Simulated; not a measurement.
# Cl6Se4Hf, a composed functional: a self-consistent calculation at fixed positions

Program: an electronic-structure code (development build), plane waves with its own PAW datasets. The cell is a crystal's, with a point defect. It was generated, and needn't be a real material.

## Input

Lengths are in Å, energies in eV and positions fractional. Keys for the starting density, mixing and convergence are left out.

```yaml
crystal:
  lattice:
    - [6.586818, 0.090502, 0.264062]
    - [0.699809, 6.761669, 0.047025]
    - [2.204656, 2.046835, 7.273913]
  atoms:
    - { symbol: Cl, position: [0.118873, 0.658045, 0.113965] }
    - { symbol: Se, position: [0.877891, 0.313615, 0.887594] }
    - { symbol: Hf, position: [0.993648, 0.992214, 0.989511] }
    - { symbol: Cl, position: [0.21214, 0.021762, 0.699978] }
    - { symbol: Cl, position: [0.795743, 0.964984, 0.299552] }
    - { symbol: Cl, position: [0.255412, 0.150627, 0.104309] }
    - { symbol: Cl, position: [0.721137, 0.870523, 0.904626] }
    - { symbol: Se, position: [0.495925, 0.430439, 0.282457] }
    - { symbol: Se, position: [0.488336, 0.563385, 0.710664] }
    - { symbol: Cl, position: [0.311775, 0.678486, 0.446329] }
    - { symbol: Se, position: [0.748962, 0.322324, 0.53912] }
kpoints:
  mp_grid: { grid: [3, 3, 3], shift: [0.0, 0.5, 0.0] }
magnetization:
  spin_polarized: false
scf:
  occupations: { method: fermi_dirac }
  lower_state_search: "off"
hamiltonian:
  pseudopotentials: { kind: paw }
  xc:
    exchange: { pbe: { weight: 1.0, kappa: 0.817, mu: 0.2051 } }
    correlation: lyp
basis:
  ecutwfc: 420
```

## Result

- Free energy: -44007.6965 eV per cell, -4000.6997 eV per atom (its zero depends on the PAW datasets)
- Energy extrapolated to zero smearing: -44007.5652 eV per cell
- Valence electrons: 132
- k-points at the start of the run: 14
- Spin: not polarised

Electrons near each atom are the smooth valence density's integral over a sphere (radii in Å: Cl 1.28, Se 1.40, Hf 1.40). The spheres may overlap, only waves up to 11 Å⁻¹ are summed, and the values aren't ionic charges.

| Atom | Electrons |
|---|---|
| Cl 1 | 6.25 |
| Se 2 | 15.08 |
| Hf 3 | 24.53 |
| Cl 4 | 6.32 |
| Cl 5 | 6.26 |
| Cl 6 | 6.13 |
| Cl 7 | 6.21 |
| Se 8 | 14.51 |
| Se 9 | 14.52 |
| Cl 10 | 6.02 |
| Se 11 | 14.54 |

Long-wave Fourier components of the smooth valence density, as its integral over the cell times exp(-iG·r), in electrons:

| h k l | d, Å | Re | Im |
|---|---|---|---|
| 0 0 1 | 7.174 | 19.4 | 8.12 |
| 0 1 0 | 6.496 | -1.16 | -15.3 |
| 1 0 0 | 6.243 | 8.90 | 14.2 |
| 0 1 1 | 5.641 | 34.4 | 1.19 |
| 1 0 1 | 5.623 | 30.2 | 2.60 |
| 1 1 1 | 4.857 | 25.8 | 7.61 |
| 1 1 0 | 4.559 | 59.6 | -9.04 |
| 1 -1 0 | 4.446 | 24.0 | 2.99 |
| 0 1 -1 | 4.271 | 27.8 | 2.33 |
| 1 0 -1 | 4.133 | 44.6 | -7.76 |
| 1 -1 1 | 3.828 | 12.5 | -0.93 |
| 1 -1 -1 | 3.733 | 27.3 | 11.9 |
| 1 1 2 | 3.639 | 8.98 | -2.57 |
| 1 0 2 | 3.616 | 22.1 | 18.1 |

This state isn't known to be the ground state.
